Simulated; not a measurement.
# Mn2O4, PBE +U: a self-consistent calculation at fixed positions

Program: an electronic-structure code (development build), plane waves with its own PAW datasets. The cell is a known structure type with other elements put in, at an estimated volume. It was generated, and needn't be a real material.

## Input

Lengths are in Å, energies in eV and positions fractional. Keys for the starting density, mixing and convergence are left out.

```yaml
crystal:
  lattice:
    - [4.38080693, 0.0, 0.0]
    - [0.0, 4.38080693, 0.0]
    - [0.0, 0.0, 2.87973078]
  atoms:
    - { symbol: Mn, position: [0.0, 0.0, 0.0], spin: 3.0 }
    - { symbol: Mn, position: [0.5, 0.5, 0.5], spin: -3.0 }
    - { symbol: O, position: [0.304, 0.304, 0.0] }
    - { symbol: O, position: [0.696, 0.696, 0.0] }
    - { symbol: O, position: [0.804, 0.196, 0.5] }
    - { symbol: O, position: [0.196, 0.804, 0.5] }
kpoints:
  mp_grid: { grid: [4, 4, 6], shift: [0.5, 0.5, 0.0] }
magnetization:
  spin_polarized: true
scf:
  occupations: { method: fermi_dirac }
hamiltonian:
  pseudopotentials: { kind: paw }
  xc: pbe
  hubbard:
    projectors: all-electron-ortho-atomic
    sites: [{ species: Mn, l: d, u_eff: 3.55 }]
basis:
  ecutwfc: 420
```

## Result

- Free energy: -10062.6599 eV per cell, -1677.1100 eV per atom (its zero depends on the PAW datasets)
- Energy extrapolated to zero smearing: -10062.6581 eV per cell
- Valence electrons: 54
- k-points at the start of the run: 24
- Spin: collinear
- Total spin moment of the cell: about 0.0 μB

Electrons near each atom are the smooth valence density's integral over a sphere (radii in Å: Mn 1.40, O 0.95). The spheres may overlap, only waves up to 11 Å⁻¹ are summed, and the values aren't ionic charges. The spin moments are the program's own, from other spheres that don't overlap.

| Atom | Electrons | Spin moment, μB |
|---|---|---|
| Mn 1 | 15.92 | 2.52 |
| Mn 2 | 15.92 | -2.52 |
| O 3 | 5.76 | -0.01 |
| O 4 | 5.76 | -0.01 |
| O 5 | 5.76 | 0.01 |
| O 6 | 5.76 | 0.01 |

Long-wave Fourier components of the smooth valence density, as its integral over the cell times exp(-iG·r), in electrons:

| h k l | d, Å | Re | Im |
|---|---|---|---|
| 1 1 0 | 3.098 | 22.6 | 0.00 |
| 1 -1 0 | 3.098 | 22.6 | 0.00 |
| 0 1 1 | 2.406 | 12.5 | 0.00 |
| 0 1 -1 | 2.406 | 12.5 | 0.00 |
| 1 0 1 | 2.406 | 12.5 | 0.00 |
| 1 0 -1 | 2.406 | 12.5 | 0.00 |
| 0 2 0 | 2.190 | 5.72 | 0.00 |
| 2 0 0 | 2.190 | 5.72 | 0.00 |
| 1 1 1 | 2.109 | -11.6 | 0.00 |
| 1 1 -1 | 2.109 | -11.6 | 0.00 |
| 1 -1 1 | 2.109 | 11.6 | 0.00 |
| 1 -1 -1 | 2.109 | 11.6 | 0.00 |
| 1 2 0 | 1.959 | 7.00 | 0.00 |
| 1 -2 0 | 1.959 | -7.00 | 0.00 |

This state isn't known to be the ground state.
